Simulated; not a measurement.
# Ho2Cd4, PBE: a self-consistent calculation at fixed positions

Program: an electronic-structure code (development build), plane waves with its own PAW datasets. The cell is a known structure type with other elements put in, at an estimated volume. It was generated, and needn't be a real material.

## Input

Lengths are in Å, energies in eV and positions fractional. Keys for the starting density, mixing and convergence are left out.

```yaml
crystal:
  lattice:
    - [0.0, 4.192831, 4.192831]
    - [4.192831, 0.0, 4.192831]
    - [4.192831, 4.192831, 0.0]
  atoms:
    - { symbol: Ho, position: [0.0, 0.0, 0.0] }
    - { symbol: Ho, position: [0.25, 0.25, 0.25] }
    - { symbol: Cd, position: [0.625, 0.625, 0.625] }
    - { symbol: Cd, position: [0.125, 0.625, 0.625] }
    - { symbol: Cd, position: [0.625, 0.625, 0.125] }
    - { symbol: Cd, position: [0.625, 0.125, 0.625] }
kpoints:
  mp_grid: { grid: [4, 4, 4], shift: [0.0, 0.0, 0.0] }
magnetization:
  spin_polarized: false
scf:
  occupations: { method: fermi_dirac }
  lower_state_search: "off"
hamiltonian:
  pseudopotentials: { kind: paw }
  xc: pbe
basis:
  ecutwfc: 420
```

## Result

- Free energy: -55653.8687 eV per cell, -9275.6448 eV per atom (its zero depends on the PAW datasets)
- Energy extrapolated to zero smearing: -55653.1691 eV per cell
- Valence electrons: 122
- k-points at the start of the run: 8
- Spin: not polarised

Electrons near each atom are the smooth valence density's integral over a sphere (radii in Å: Ho 1.40, Cd 1.40). The spheres may overlap, only waves up to 11 Å⁻¹ are summed, and the values aren't ionic charges.

| Atom | Electrons |
|---|---|
| Ho 1 | 18.88 |
| Ho 2 | 18.88 |
| Cd 3 | 18.80 |
| Cd 4 | 18.80 |
| Cd 5 | 18.80 |
| Cd 6 | 18.80 |

Long-wave Fourier components of the smooth valence density, as its integral over the cell times exp(-iG·r), in electrons:

| h k l | d, Å | Re | Im |
|---|---|---|---|
| 0 0 1 | 4.841 | -6.71 | 6.71 |
| 0 1 0 | 4.841 | -6.71 | 6.71 |
| 1 0 0 | 4.841 | -6.71 | 6.71 |
| 1 1 1 | 4.841 | -6.71 | -6.71 |
| 0 1 -1 | 2.965 | 26.9 | 0.00 |
| 1 0 -1 | 2.965 | 26.9 | 0.00 |
| 1 1 2 | 2.965 | 26.9 | 0.00 |
| 1 2 1 | 2.965 | 26.9 | 0.00 |
| 1 -1 0 | 2.965 | 26.9 | 0.00 |
| 2 1 1 | 2.965 | 26.9 | 0.00 |
| 0 1 2 | 2.528 | 28.7 | 28.7 |
| 0 2 1 | 2.528 | 28.7 | 28.7 |
| 1 0 2 | 2.528 | 28.7 | 28.7 |
| 1 1 -1 | 2.528 | 28.7 | -28.7 |

This state isn't known to be the ground state.
